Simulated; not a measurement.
# F6Br2, HSE06: a self-consistent calculation at fixed positions

Program: an electronic-structure code (development build), plane waves with its own PAW datasets. The cell is strained, with displaced atoms. It was generated, and needn't be a real material.

## Input

Lengths are in Å, energies in eV and positions fractional. Keys for the starting density, mixing and convergence are left out.

```yaml
crystal:
  lattice:
    - [2.690109, 3.61775, 0.002828]
    - [2.64213, -3.582842, -0.030971]
    - [0.035075, -0.030648, -6.531942]
  atoms:
    - { symbol: F, position: [0.10528, 0.877501, 0.017177] }
    - { symbol: F, position: [0.883717, 0.106636, 0.528569] }
    - { symbol: F, position: [0.579682, 0.447908, 0.779736] }
    - { symbol: F, position: [0.434875, 0.560241, 0.29222] }
    - { symbol: F, position: [0.24469, 0.775279, 0.692857] }
    - { symbol: F, position: [0.751506, 0.242125, 0.19854] }
    - { symbol: Br, position: [0.33306, 0.654122, 0.933689] }
    - { symbol: Br, position: [0.654684, 0.348112, 0.430481] }
kpoints:
  mp_grid: { grid: [3, 3, 2], shift: [0, 0, 0] }
magnetization:
  spin_polarized: false
scf:
  occupations: { method: fermi_dirac }
hamiltonian:
  pseudopotentials: { kind: paw }
  xc: hse06
basis:
  ecutwfc: 420
```

## Result

The hybrid ran on the mesh above. Its free energy and density were then corrected to a 4×4×3 mesh, by adding the change that a PBE run showed between the two meshes.

- Free energy: -10407.7948 eV per cell, -1300.9743 eV per atom (its zero depends on the PAW datasets)
- Valence electrons: 56
- k-points at the start of the run: 10
- Spin: not polarised

Electrons near each atom are the smooth valence density's integral over a sphere (radii in Å: F 0.96, Br 1.40). The spheres may overlap, only waves up to 11 Å⁻¹ are summed, and the values aren't ionic charges.

| Atom | Electrons |
|---|---|
| F 1 | 6.78 |
| F 2 | 6.74 |
| F 3 | 6.72 |
| F 4 | 6.77 |
| F 5 | 6.72 |
| F 6 | 6.78 |
| Br 7 | 7.08 |
| Br 8 | 7.30 |

Long-wave Fourier components of the smooth valence density, as its integral over the cell times exp(-iG·r), in electrons:

| h k l | d, Å | Re | Im |
|---|---|---|---|
| 0 0 1 | 6.531 | -0.68 | 0.47 |
| 1 0 0 | 4.312 | -5.67 | 0.74 |
| 0 1 0 | 4.258 | -5.62 | 0.68 |
| 1 0 1 | 3.604 | 8.00 | -6.88 |
| 1 -1 0 | 3.600 | -4.12 | -1.06 |
| 1 0 -1 | 3.594 | -6.28 | -8.16 |
| 0 1 1 | 3.590 | -8.24 | 8.59 |
| 0 1 -1 | 3.544 | 7.80 | 6.92 |
| 0 0 2 | 3.266 | -4.03 | -0.88 |
| 1 -1 -1 | 3.166 | -6.04 | -7.51 |
| 1 -1 1 | 3.140 | 4.93 | -7.34 |
| 1 1 0 | 2.666 | 33.5 | -0.19 |
| 0 1 2 | 2.609 | 12.9 | -7.83 |
| 1 0 2 | 2.607 | 14.2 | -8.42 |

This state isn't known to be the ground state.
